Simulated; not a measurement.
# Hf2V4, r2SCAN: a self-consistent calculation at fixed positions

Program: an electronic-structure code (development build), plane waves with its own PAW datasets. The cell is disordered. It was generated, and needn't be a real material.

## Input

Lengths are in Å, energies in eV and positions fractional. Keys for the starting density, mixing and convergence are left out.

```yaml
crystal:
  lattice:
    - [5.077398, 0.035739, 0.315434]
    - [-0.295147, 4.443709, -0.753423]
    - [-0.009564, 0.563735, 5.019401]
  atoms:
    - { symbol: Hf, position: [0.401117, 0.750774, 0.239771] }
    - { symbol: Hf, position: [0.069278, 0.204323, 0.380032] }
    - { symbol: V, position: [0.900056, 0.641316, 0.092414] }
    - { symbol: V, position: [0.577052, 0.287849, 0.4679] }
    - { symbol: V, position: [0.719391, 0.109318, 0.91407] }
    - { symbol: V, position: [0.252232, 0.306129, 0.875635] }
kpoints:
  mp_grid: { grid: [4, 4, 4], shift: [0.5, 0.0, 0.5] }
magnetization:
  spin_polarized: false
scf:
  occupations: { method: fermi_dirac }
  lower_state_search: "off"
hamiltonian:
  pseudopotentials: { kind: paw }
  xc: r2scan
basis:
  ecutwfc: 500
```

## Result

- Free energy: -43128.3870 eV per cell, -7188.0645 eV per atom (its zero depends on the PAW datasets)
- Energy extrapolated to zero smearing: -43128.2396 eV per cell
- Valence electrons: 104
- k-points at the start of the run: 32
- Spin: not polarised

Electrons near each atom are the smooth valence density's integral over a sphere (radii in Å: Hf 1.40, V 1.40). The spheres may overlap, only waves up to 11 Å⁻¹ are summed, and the values aren't ionic charges.

| Atom | Electrons |
|---|---|
| Hf 1 | 24.27 |
| Hf 2 | 24.31 |
| V 3 | 12.29 |
| V 4 | 12.40 |
| V 5 | 12.18 |
| V 6 | 12.24 |

Long-wave Fourier components of the smooth valence density, as its integral over the cell times exp(-iG·r), in electrons:

| h k l | d, Å | Re | Im |
|---|---|---|---|
| 1 0 0 | 5.067 | -0.98 | -11.0 |
| 0 0 1 | 5.035 | 0.80 | -32.2 |
| 0 1 0 | 4.500 | 1.52 | -17.7 |
| 1 0 1 | 3.678 | -12.1 | 7.02 |
| 1 -1 0 | 3.480 | 0.18 | 20.4 |
| 1 0 -1 | 3.474 | 9.94 | 6.51 |
| 0 1 -1 | 3.445 | -20.4 | 16.7 |
| 0 1 1 | 3.272 | 14.2 | 18.7 |
| 1 1 0 | 3.260 | 1.09 | -13.3 |
| 1 -1 1 | 2.975 | 4.78 | 4.10 |
| 1 -1 -1 | 2.762 | -18.6 | -5.84 |
| 1 1 -1 | 2.738 | 16.7 | 22.4 |
| 1 1 1 | 2.736 | -38.2 | 6.75 |
| 2 0 0 | 2.534 | 7.23 | 1.18 |

This state isn't known to be the ground state.
